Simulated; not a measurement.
# Ba3Tm4O9, r2SCAN: a self-consistent calculation at fixed positions

Program: an electronic-structure code (development build), plane waves with its own PAW datasets. The cell is strained, with displaced atoms. It was generated, and needn't be a real material.

## Input

Lengths are in Å, energies in eV and positions fractional. Keys for the starting density, mixing and convergence are left out.

```yaml
crystal:
  lattice:
    - [3.15469, 5.259653, 0.135631]
    - [-2.986332, 5.162451, -0.008815]
    - [0.142317, -3.37345, 8.303609]
  atoms:
    - { symbol: Ba, position: [0.988374, 0.012946, 0.00361] }
    - { symbol: Ba, position: [0.169758, 0.163921, 0.488546] }
    - { symbol: Ba, position: [0.581072, 0.571153, 0.734246] }
    - { symbol: Tm, position: [0.418105, 0.419858, 0.281639] }
    - { symbol: Tm, position: [0.850151, 0.897696, 0.598926] }
    - { symbol: Tm, position: [0.708517, 0.7565, 0.219939] }
    - { symbol: Tm, position: [0.284543, 0.321912, 0.908082] }
    - { symbol: O, position: [0.144197, 0.025654, 0.741244] }
    - { symbol: O, position: [0.578972, 0.126706, 0.741875] }
    - { symbol: O, position: [0.013586, 0.579545, 0.74548] }
    - { symbol: O, position: [0.11619, 0.587153, 0.410615] }
    - { symbol: O, position: [0.720707, 0.121683, 0.405645] }
    - { symbol: O, position: [0.587363, 0.70532, 0.407473] }
    - { symbol: O, position: [0.03766, 0.429064, 0.085174] }
    - { symbol: O, position: [0.604303, 0.058374, 0.09105] }
    - { symbol: O, position: [0.444297, 0.608746, 0.075916] }
kpoints:
  mp_grid: { grid: [4, 4, 2], shift: [0.0, 0.5, 0.5] }
magnetization:
  spin_polarized: false
scf:
  occupations: { method: fermi_dirac, width: 0.05 }
  lower_state_search: standard
hamiltonian:
  pseudopotentials: { kind: paw }
  xc: r2scan
basis:
  ecutwfc: 500
```

## Result

- Free energy: -74723.7580 eV per cell, -4670.2349 eV per atom (its zero depends on the PAW datasets)
- Energy extrapolated to zero smearing: -74723.5453 eV per cell
- Valence electrons: 176
- k-points at the start of the run: 16
- Spin: not polarised

Electrons near each atom are the smooth valence density's integral over a sphere (radii in Å: Ba 1.40, Tm 1.40, O 0.95). The spheres may overlap, only waves up to 11 Å⁻¹ are summed, and the values aren't ionic charges.

| Atom | Electrons |
|---|---|
| Ba 1 | 7.43 |
| Ba 2 | 7.41 |
| Ba 3 | 7.36 |
| Tm 4 | 21.08 |
| Tm 5 | 21.16 |
| Tm 6 | 21.09 |
| Tm 7 | 21.04 |
| O 8 | 5.70 |
| O 9 | 5.73 |
| O 10 | 5.69 |
| O 11 | 5.69 |
| O 12 | 5.72 |
| O 13 | 5.71 |
| O 14 | 5.68 |
| O 15 | 5.70 |
| O 16 | 5.70 |

Long-wave Fourier components of the smooth valence density, as the integral over the cell of the density times exp(-iG·r), in electrons:

| h k l | d, Å | Re | Im |
|---|---|---|---|
| 0 0 1 | 8.337 | -0.80 | -11.2 |
| 1 0 0 | 5.297 | -12.5 | 6.61 |
| 0 1 0 | 5.077 | -7.16 | 2.29 |
| 1 1 -1 | 5.075 | -10.3 | -8.67 |
| 0 1 -1 | 4.862 | -27.9 | -39.7 |
| 1 1 0 | 4.848 | -23.9 | 42.8 |
| 1 0 -1 | 4.834 | -21.0 | -48.1 |
| 1 0 1 | 4.179 | 2.86 | 5.74 |
| 0 0 2 | 4.169 | -16.6 | -1.48 |
| 1 1 -2 | 3.957 | 6.81 | -1.21 |
| 0 1 1 | 3.950 | -1.28 | 3.53 |
| 0 1 -2 | 3.662 | -11.4 | 10.9 |
| 1 1 1 | 3.650 | -13.1 | -5.28 |
| 1 0 -2 | 3.564 | -10.9 | 1.99 |

This state isn't known to be the ground state. Spin polarisation was switched off, and a magnetic state may lie much lower.
